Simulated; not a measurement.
# In6S8, PBE: a self-consistent calculation at fixed positions

Program: an electronic-structure code (development build), plane waves with its own PAW datasets. The cell is a slab in vacuum. It was generated, and needn't be a real material.

## Input

Lengths are in Å, energies in eV and positions fractional. Keys for the starting density, mixing and convergence are left out.

```yaml
crystal:
  lattice:
    - [16.428252, 0.0, 0.0]
    - [-1.673773, -7.553285, 0.0]
    - [0.0, 0.0, 19.25488534]
  atoms:
    - { symbol: In, position: [0.909048, 0.052527, 0.4548567] }
    - { symbol: In, position: [0.060921, 0.658285, 0.50430235] }
    - { symbol: In, position: [0.297157, 0.490535, 0.54160094] }
    - { symbol: In, position: [0.799364, 0.536908, 0.55855359] }
    - { symbol: In, position: [0.487808, 0.881944, 0.48016504] }
    - { symbol: In, position: [0.286024, 0.024215, 0.53928648] }
    - { symbol: S, position: [0.135884, 0.975863, 0.51129873] }
    - { symbol: S, position: [0.337265, 0.785944, 0.45956733] }
    - { symbol: S, position: [0.322093, 0.300722, 0.45968052] }
    - { symbol: S, position: [0.811665, 0.320637, 0.44654076] }
    - { symbol: S, position: [0.624233, 0.943862, 0.50730474] }
    - { symbol: S, position: [0.812378, 0.753503, 0.44144641] }
    - { symbol: S, position: [0.147647, 0.432207, 0.51802403] }
    - { symbol: S, position: [0.649311, 0.428478, 0.50402905] }
kpoints:
  mp_grid: { grid: [2, 3, 1], shift: [0.0, 0.5, 0.0] }
magnetization:
  spin_polarized: false
scf:
  occupations: { method: fermi_dirac }
  lower_state_search: "off"
hamiltonian:
  pseudopotentials: { kind: paw }
  xc: pbe
efield:
  axis: 3
  dipole_correction: true
basis:
  ecutwfc: 420
```

## Result

- Free energy: -40797.9054 eV per cell, -2914.1361 eV per atom (its zero depends on the PAW datasets)
- Energy extrapolated to zero smearing: -40797.6381 eV per cell
- Valence electrons: 126
- k-points at the start of the run: 4
- Spin: not polarised

Electrons near each atom are the smooth valence density's integral over a sphere (radii in Å: In 1.40, S 1.32). The spheres may overlap, only waves up to 11 Å⁻¹ are summed, and the values aren't ionic charges.

| Atom | Electrons |
|---|---|
| In 1 | 11.24 |
| In 2 | 11.33 |
| In 3 | 11.54 |
| In 4 | 11.26 |
| In 5 | 11.46 |
| In 6 | 11.37 |
| S 7 | 5.19 |
| S 8 | 5.19 |
| S 9 | 5.29 |
| S 10 | 4.93 |
| S 11 | 5.13 |
| S 12 | 5.04 |
| S 13 | 5.20 |
| S 14 | 4.89 |

Long-wave Fourier components of the smooth valence density, as its integral over the cell times exp(-iG·r), in electrons:

| h k l | d, Å | Re | Im |
|---|---|---|---|
| 0 0 1 | 19.255 | -120 | 0.56 |
| 1 0 0 | 16.039 | 5.67 | -10.8 |
| 1 0 1 | 12.324 | 0.23 | 10.1 |
| 1 0 -1 | 12.324 | -10.4 | 12.2 |
| 0 0 2 | 9.627 | 104 | -1.19 |
| 1 0 2 | 8.255 | -6.29 | -10.5 |
| 1 0 -2 | 8.255 | 13.4 | -14.0 |
| 2 0 0 | 8.020 | -22.5 | 17.9 |
| 0 1 0 | 7.553 | -0.37 | 12.6 |
| 1 -1 0 | 7.486 | -8.67 | -3.72 |
| 2 0 1 | 7.403 | 24.7 | -22.7 |
| 2 0 -1 | 7.403 | 16.1 | -8.84 |
| 0 1 1 | 7.032 | -0.28 | -19.9 |
| 0 1 -1 | 7.032 | 0.05 | -4.78 |

This state isn't known to be the ground state.
